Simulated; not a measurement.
# Li8F7, PBE: a self-consistent calculation at fixed positions

Program: an electronic-structure code (development build), plane waves with its own PAW datasets. The cell is a crystal's, with a point defect. It was generated, and needn't be a real material.

## Input

Lengths are in Å, energies in eV and positions fractional. Keys for the starting density, mixing and convergence are left out.

```yaml
crystal:
  lattice:
    - [0.0, 4.02678183, 4.02678183]
    - [4.02678183, 0.0, 4.02678183]
    - [4.02678183, 4.02678183, 0.0]
  atoms:
    - { symbol: Li, position: [0.0, 0.0, 0.0] }
    - { symbol: Li, position: [0.003737126, 0.003737126, 0.496262874] }
    - { symbol: Li, position: [0.003737126, 0.496262874, 0.003737126] }
    - { symbol: Li, position: [0.003737126, 0.496262874, 0.496262874] }
    - { symbol: Li, position: [0.496262874, 0.003737126, 0.003737126] }
    - { symbol: Li, position: [0.496262874, 0.003737126, 0.496262874] }
    - { symbol: Li, position: [0.496262874, 0.496262874, 0.003737126] }
    - { symbol: Li, position: [0.5, 0.5, 0.5] }
    - { symbol: F, position: [0.25, 0.25, 0.25] }
    - { symbol: F, position: [0.25, 0.25, 0.75] }
    - { symbol: F, position: [0.25, 0.75, 0.25] }
    - { symbol: F, position: [0.25, 0.75, 0.75] }
    - { symbol: F, position: [0.75, 0.25, 0.25] }
    - { symbol: F, position: [0.75, 0.25, 0.75] }
    - { symbol: F, position: [0.75, 0.75, 0.25] }
kpoints:
  mp_grid: { grid: [4, 4, 4], shift: [0.0, 0.0, 0.0] }
magnetization:
  spin_polarized: true
  initial_magnetization: 1.0
scf:
  occupations: { method: fermi_dirac, width: 0.0915 }
hamiltonian:
  pseudopotentials: { kind: paw }
  xc: pbe
basis:
  ecutwfc: 420
```

## Result

- Free energy: -7316.7741 eV per cell, -487.7849 eV per atom (its zero depends on the PAW datasets)
- Energy extrapolated to zero smearing: -7316.7723 eV per cell
- Valence electrons: 73
- k-points at the start of the run: 8
- Spin: collinear
- Total spin moment of the cell: about -1.0 μB

Electrons near each atom are the smooth valence density's integral over a sphere (radii in Å: Li 1.40, F 0.96). The spheres may overlap, only waves up to 11 Å⁻¹ are summed, and the values aren't ionic charges. The spin moments are the program's own, from other spheres that don't overlap.

| Atom | Electrons | Spin moment, μB |
|---|---|---|
| Li 1 | 3.62 | 0.00 |
| Li 2 | 3.49 | -0.02 |
| Li 3 | 3.49 | -0.02 |
| Li 4 | 3.49 | -0.02 |
| Li 5 | 3.49 | -0.02 |
| Li 6 | 3.49 | -0.02 |
| Li 7 | 3.49 | -0.02 |
| Li 8 | 3.62 | 0.00 |
| F 9 | 6.77 | 0.00 |
| F 10 | 6.75 | -0.02 |
| F 11 | 6.75 | -0.02 |
| F 12 | 6.75 | -0.02 |
| F 13 | 6.75 | -0.02 |
| F 14 | 6.75 | -0.02 |
| F 15 | 6.75 | -0.02 |

Long-wave Fourier components of the smooth valence density, as its integral over the cell times exp(-iG·r), in electrons:

| h k l | d, Å | Re | Im |
|---|---|---|---|
| 0 0 1 | 4.650 | 0.00 | -6.57 |
| 0 1 0 | 4.650 | 0.00 | -6.57 |
| 1 0 0 | 4.650 | 0.00 | -6.57 |
| 1 1 1 | 4.650 | 0.00 | 6.57 |
| 0 1 1 | 4.027 | 6.06 | 0.00 |
| 1 0 1 | 4.027 | 6.06 | 0.00 |
| 1 1 0 | 4.027 | 6.06 | 0.00 |
| 0 1 -1 | 2.847 | -5.25 | 0.00 |
| 1 0 -1 | 2.847 | -5.25 | 0.00 |
| 1 1 2 | 2.847 | -5.25 | 0.00 |
| 1 2 1 | 2.847 | -5.25 | 0.00 |
| 1 -1 0 | 2.847 | -5.25 | 0.00 |
| 2 1 1 | 2.847 | -5.25 | 0.00 |
| 0 1 2 | 2.428 | 0.00 | 4.68 |

This state isn't known to be the ground state.
